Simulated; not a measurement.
# As2Co2Li2, RPBE: a self-consistent calculation at fixed positions

Program: an electronic-structure code (development build), plane waves with its own PAW datasets. The cell is a known structure type with other elements put in, then strained and with its atoms displaced. It was generated, and needn't be a real material.

## Input

Lengths are in Å, energies in eV and positions fractional. Keys for the starting density, mixing and convergence are left out.

```yaml
crystal:
  lattice:
    - [3.802564, 0.035447, -0.064926]
    - [0.035447, 3.86374, -0.082117]
    - [-0.10882, -0.137634, 6.192565]
  atoms:
    - { symbol: As, position: [0.239291, 0.247147, 0.240485] }
    - { symbol: As, position: [0.754488, 0.754177, 0.771088] }
    - { symbol: Co, position: [0.740433, 0.249565, 0.005778] }
    - { symbol: Co, position: [0.243668, 0.74561, 0.995302] }
    - { symbol: Li, position: [0.240281, 0.253494, 0.661426] }
    - { symbol: Li, position: [0.766163, 0.760418, 0.344745] }
kpoints:
  mp_grid: { grid: [5, 5, 3], shift: [0.0, 0.5, 0.0] }
magnetization:
  spin_polarized: false
scf:
  occupations: { method: fermi_dirac }
  lower_state_search: "off"
hamiltonian:
  pseudopotentials: { kind: paw }
  xc: rpbe
basis:
  ecutwfc: 420
```

## Result

- Free energy: -20399.6407 eV per cell, -3399.9401 eV per atom (its zero depends on the PAW datasets)
- Energy extrapolated to zero smearing: -20399.5634 eV per cell
- Valence electrons: 70
- k-points at the start of the run: 38
- Spin: not polarised

Electrons near each atom are the smooth valence density's integral over a sphere (radii in Å: As 1.40, Co 1.39, Li 1.40). The spheres may overlap, only waves up to 11 Å⁻¹ are summed, and the values aren't ionic charges.

| Atom | Electrons |
|---|---|
| As 1 | 14.24 |
| As 2 | 14.30 |
| Co 3 | 16.87 |
| Co 4 | 16.88 |
| Li 5 | 2.74 |
| Li 6 | 2.72 |

Long-wave Fourier components of the smooth valence density, as its integral over the cell times exp(-iG·r), in electrons:

| h k l | d, Å | Re | Im |
|---|---|---|---|
| 0 0 1 | 6.186 | 31.2 | -0.15 |
| 0 1 0 | 3.861 | 0.25 | -0.01 |
| 1 0 0 | 3.800 | 1.16 | 0.00 |
| 0 1 -1 | 3.340 | 18.6 | 0.79 |
| 1 0 -1 | 3.288 | 16.7 | 1.14 |
| 0 1 1 | 3.213 | -18.8 | 0.63 |
| 1 0 1 | 3.190 | -17.0 | 0.25 |
| 0 0 2 | 3.093 | 3.87 | 1.36 |
| 1 1 0 | 2.732 | 1.60 | 1.50 |
| 1 -1 0 | 2.685 | -1.62 | -0.30 |
| 1 1 -1 | 2.551 | 24.0 | 1.49 |
| 1 -1 1 | 2.468 | -22.3 | -0.74 |
| 0 1 -2 | 2.466 | 7.07 | 0.20 |
| 1 -1 -1 | 2.458 | -22.8 | -0.85 |

This state isn't known to be the ground state.
